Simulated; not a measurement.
# F12Sb2Ba, r2SCAN: a self-consistent calculation at fixed positions

Program: an electronic-structure code (development build), plane waves with its own PAW datasets. The cell is disordered. It was generated, and needn't be a real material.

## Input

Lengths are in Å, energies in eV and positions fractional. Keys for the starting density, mixing and convergence are left out.

```yaml
crystal:
  lattice:
    - [6.059541, -0.251721, 0.300472]
    - [-0.280227, 4.761196, 0.415369]
    - [0.437672, 0.160279, 6.624753]
  atoms:
    - { symbol: F, position: [0.105054, 0.993428, 0.075252] }
    - { symbol: Sb, position: [0.987461, 0.451096, 0.131153] }
    - { symbol: Sb, position: [0.524166, 0.035978, 0.371852] }
    - { symbol: F, position: [0.389561, 0.061906, 0.94603] }
    - { symbol: F, position: [0.365776, 0.385356, 0.17109] }
    - { symbol: F, position: [0.336654, 0.760957, 0.144318] }
    - { symbol: F, position: [0.364502, 0.459393, 0.466531] }
    - { symbol: F, position: [0.993148, 0.027972, 0.826366] }
    - { symbol: F, position: [0.808338, 0.879844, 0.139421] }
    - { symbol: F, position: [0.36437, 0.453309, 0.901478] }
    - { symbol: F, position: [0.594717, 0.585994, 0.260493] }
    - { symbol: F, position: [0.163571, 0.001207, 0.569201] }
    - { symbol: F, position: [0.223229, 0.291954, 0.712813] }
    - { symbol: Ba, position: [0.801258, 0.530795, 0.645754] }
    - { symbol: F, position: [0.258968, 0.726154, 0.739268] }
kpoints:
  mp_grid: { grid: [3, 4, 3], shift: [0.5, 0.0, 0.0] }
magnetization:
  spin_polarized: false
scf:
  occupations: { method: fermi_dirac }
  lower_state_search: "off"
hamiltonian:
  pseudopotentials: { kind: paw }
  xc: r2scan
basis:
  ecutwfc: 500
```

## Result

- Free energy: -28647.7389 eV per cell, -1909.8493 eV per atom (its zero depends on the PAW datasets)
- Energy extrapolated to zero smearing: -28647.5582 eV per cell
- Valence electrons: 124
- k-points at the start of the run: 19
- Spin: not polarised

Electrons near each atom are the smooth valence density's integral over a sphere (radii in Å: F 0.96, Sb 1.40, Ba 1.40). The spheres may overlap, only waves up to 11 Å⁻¹ are summed, and the values aren't ionic charges.

| Atom | Electrons |
|---|---|
| F 1 | 6.65 |
| Sb 2 | 12.66 |
| Sb 3 | 12.59 |
| F 4 | 6.57 |
| F 5 | 6.71 |
| F 6 | 6.66 |
| F 7 | 6.65 |
| F 8 | 6.65 |
| F 9 | 6.67 |
| F 10 | 6.58 |
| F 11 | 6.73 |
| F 12 | 6.64 |
| F 13 | 6.58 |
| Ba 14 | 7.28 |
| F 15 | 6.58 |

Long-wave Fourier components of the smooth valence density, as the integral over the cell of the density times exp(-iG·r), in electrons:

| h k l | d, Å | Re | Im |
|---|---|---|---|
| 0 0 1 | 6.551 | 12.6 | -12.1 |
| 1 0 0 | 5.997 | -6.19 | -27.7 |
| 0 1 0 | 4.732 | -0.75 | -1.66 |
| 1 0 1 | 4.729 | 25.3 | 7.73 |
| 1 0 -1 | 4.170 | -1.01 | -17.8 |
| 0 1 1 | 4.073 | 4.76 | 5.80 |
| 1 -1 0 | 3.928 | 11.3 | -0.28 |
| 0 1 -1 | 3.636 | -4.84 | -2.36 |
| 1 1 0 | 3.532 | -2.25 | -0.82 |
| 1 -1 -1 | 3.394 | -2.24 | -3.41 |
| 1 -1 1 | 3.345 | 7.61 | 10.5 |
| 1 1 1 | 3.345 | 4.58 | 10.4 |
| 0 0 2 | 3.276 | -8.69 | -14.8 |
| 1 0 2 | 3.040 | -3.76 | -28.3 |

This state isn't known to be the ground state.
